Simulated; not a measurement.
# Ca3Al7Ag2, PBE: a self-consistent calculation at fixed positions

Program: an electronic-structure code (development build), plane waves with its own PAW datasets. The cell is strained, with displaced atoms. It was generated, and needn't be a real material.

## Input

Lengths are in Å, energies in eV and positions fractional. Keys for the starting density, mixing and convergence are left out.

```yaml
crystal:
  lattice:
    - [2.932542, 4.87609, 0.049786]
    - [-2.70449, 4.744424, -0.010705]
    - [0.020196, -3.170949, 8.987013]
  atoms:
    - { symbol: Ca, position: [0.120353, 0.154117, 0.419508] }
    - { symbol: Ca, position: [0.857262, 0.848238, 0.578084] }
    - { symbol: Al, position: [0.581273, 0.580917, 0.2474] }
    - { symbol: Al, position: [0.066088, 0.571093, 0.237802] }
    - { symbol: Al, position: [0.583561, 0.085964, 0.265497] }
    - { symbol: Al, position: [0.91905, 0.41424, 0.740465] }
    - { symbol: Al, position: [0.424653, 0.429279, 0.738793] }
    - { symbol: Al, position: [0.430904, 0.925406, 0.730661] }
    - { symbol: Al, position: [0.482365, 0.514879, 0.498579] }
    - { symbol: Ca, position: [0.988924, 0.97981, 0.003379] }
    - { symbol: Ag, position: [0.359581, 0.337458, 0.00212] }
    - { symbol: Ag, position: [0.657822, 0.670018, 0.995546] }
kpoints:
  mp_grid: { grid: [4, 4, 2], shift: [0.0, 0.0, 0.5] }
magnetization:
  spin_polarized: false
scf:
  occupations: { method: fermi_dirac }
  lower_state_search: "off"
hamiltonian:
  pseudopotentials: { kind: paw }
  xc: pbe
basis:
  ecutwfc: 420
```

## Result

- Free energy: -24397.3309 eV per cell, -2033.1109 eV per atom (its zero depends on the PAW datasets)
- Energy extrapolated to zero smearing: -24397.2326 eV per cell
- Valence electrons: 89
- k-points at the start of the run: 16
- Spin: not polarised

Electrons near each atom are the smooth valence density's integral over a sphere (radii in Å: Ca 1.40, Al 1.40, Ag 1.40). The spheres may overlap, only waves up to 11 Å⁻¹ are summed, and the values aren't ionic charges.

| Atom | Electrons |
|---|---|
| Ca 1 | 8.55 |
| Ca 2 | 8.57 |
| Al 3 | 2.13 |
| Al 4 | 2.07 |
| Al 5 | 2.10 |
| Al 6 | 2.06 |
| Al 7 | 2.13 |
| Al 8 | 2.12 |
| Al 9 | 2.16 |
| Ca 10 | 8.41 |
| Ag 11 | 18.13 |
| Ag 12 | 18.14 |

Long-wave Fourier components of the smooth valence density, as its integral over the cell times exp(-iG·r), in electrons:

| h k l | d, Å | Re | Im |
|---|---|---|---|
| 0 0 1 | 8.998 | 25.9 | -0.08 |
| 1 0 0 | 4.899 | -5.56 | 2.48 |
| 1 1 -1 | 4.726 | -0.07 | 3.24 |
| 0 1 0 | 4.679 | -4.24 | 1.27 |
| 1 0 -1 | 4.623 | -13.9 | 1.87 |
| 1 1 0 | 4.538 | -8.68 | 2.14 |
| 0 1 -1 | 4.511 | -9.65 | 1.51 |
| 0 0 2 | 4.499 | 39.3 | -0.47 |
| 1 0 1 | 4.041 | -21.7 | 0.16 |
| 1 1 -2 | 3.901 | -16.3 | 2.16 |
| 0 1 1 | 3.865 | -18.7 | 1.03 |
| 1 0 -2 | 3.613 | -11.8 | 1.36 |
| 1 1 1 | 3.603 | -7.37 | 1.76 |
| 0 1 -2 | 3.597 | -11.1 | 1.56 |

This state isn't known to be the ground state.
